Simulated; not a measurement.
# PbTiO3, a composed functional: a self-consistent calculation at fixed positions

Program: an electronic-structure code (development build), plane waves with its own PAW datasets. The cell is strained, with displaced atoms. It was generated, and needn't be a real material.

## Input

Lengths are in Å, energies in eV and positions fractional. Keys for the starting density, mixing and convergence are left out.

```yaml
crystal:
  lattice:
    - [3.889499, 0.005283, 0.012397]
    - [0.005283, 3.882471, -0.012833]
    - [0.012397, -0.012833, 3.862104]
  atoms:
    - { symbol: Pb, position: [0.969016, 0.007726, 0.974974] }
    - { symbol: Ti, position: [0.463808, 0.487239, 0.485662], spin: 1.0 }
    - { symbol: O, position: [0.979298, 0.458178, 0.530408] }
    - { symbol: O, position: [0.50853, 0.038937, 0.520029] }
    - { symbol: O, position: [0.461259, 0.462521, 0.982066] }
kpoints:
  mp_grid: { grid: [3, 3, 3], shift: [0, 0, 0] }
magnetization:
  spin_polarized: true
scf:
  occupations: { method: cold, width: 0.1146 }
hamiltonian:
  pseudopotentials: { kind: paw }
  xc:
    exchange: pbe
    correlation: pbe
    exx: { coeff: 0.217, omega: 0.302 }
basis:
  ecutwfc: 420
```

## Result

The hybrid ran on the mesh above. Its free energy and density were then corrected to a 5×5×5 mesh, by adding the change that a PBE run showed between the two meshes.

- Free energy: -16113.6523 eV per cell, -3222.7305 eV per atom (its zero depends on the PAW datasets)
- Valence electrons: 44
- k-points at the start of the run: 14
- Spin: collinear, with every site's spin moment under 0.01 μB

Electrons near each atom are the smooth valence density's integral over a sphere (radii in Å: Pb 1.40, Ti 1.40, O 0.95). The spheres may overlap, only waves up to 11 Å⁻¹ are summed, and the values aren't ionic charges.

| Atom | Electrons |
|---|---|
| Pb 1 | 11.84 |
| Ti 2 | 12.32 |
| O 3 | 5.78 |
| O 4 | 5.81 |
| O 5 | 5.78 |

Long-wave Fourier components of the smooth valence density, as the integral over the cell of the density times exp(-iG·r), in electrons:

| h k l | d, Å | Re | Im |
|---|---|---|---|
| 1 0 0 | 3.889 | -4.16 | -0.43 |
| 0 1 0 | 3.882 | -4.17 | -4.91 |
| 0 0 1 | 3.862 | -4.28 | 2.85 |
| 1 1 0 | 2.752 | 8.80 | 4.66 |
| 1 0 1 | 2.749 | 8.62 | 2.40 |
| 0 1 -1 | 2.747 | 8.64 | 0.50 |
| 1 -1 0 | 2.744 | 8.99 | 2.34 |
| 1 0 -1 | 2.732 | 9.26 | -0.41 |
| 0 1 1 | 2.729 | 9.47 | 2.28 |
| 1 -1 1 | 2.247 | 9.94 | 0.27 |
| 1 1 -1 | 2.241 | 9.63 | 1.37 |
| 1 1 1 | 2.241 | 9.58 | 0.63 |
| 1 -1 -1 | 2.227 | 10.1 | 1.08 |
| 2 0 0 | 1.945 | 16.3 | 5.37 |

This state isn't known to be the ground state. A hybrid can settle in a wrong state on a partly filled d or f shell, so these values are doubtful.
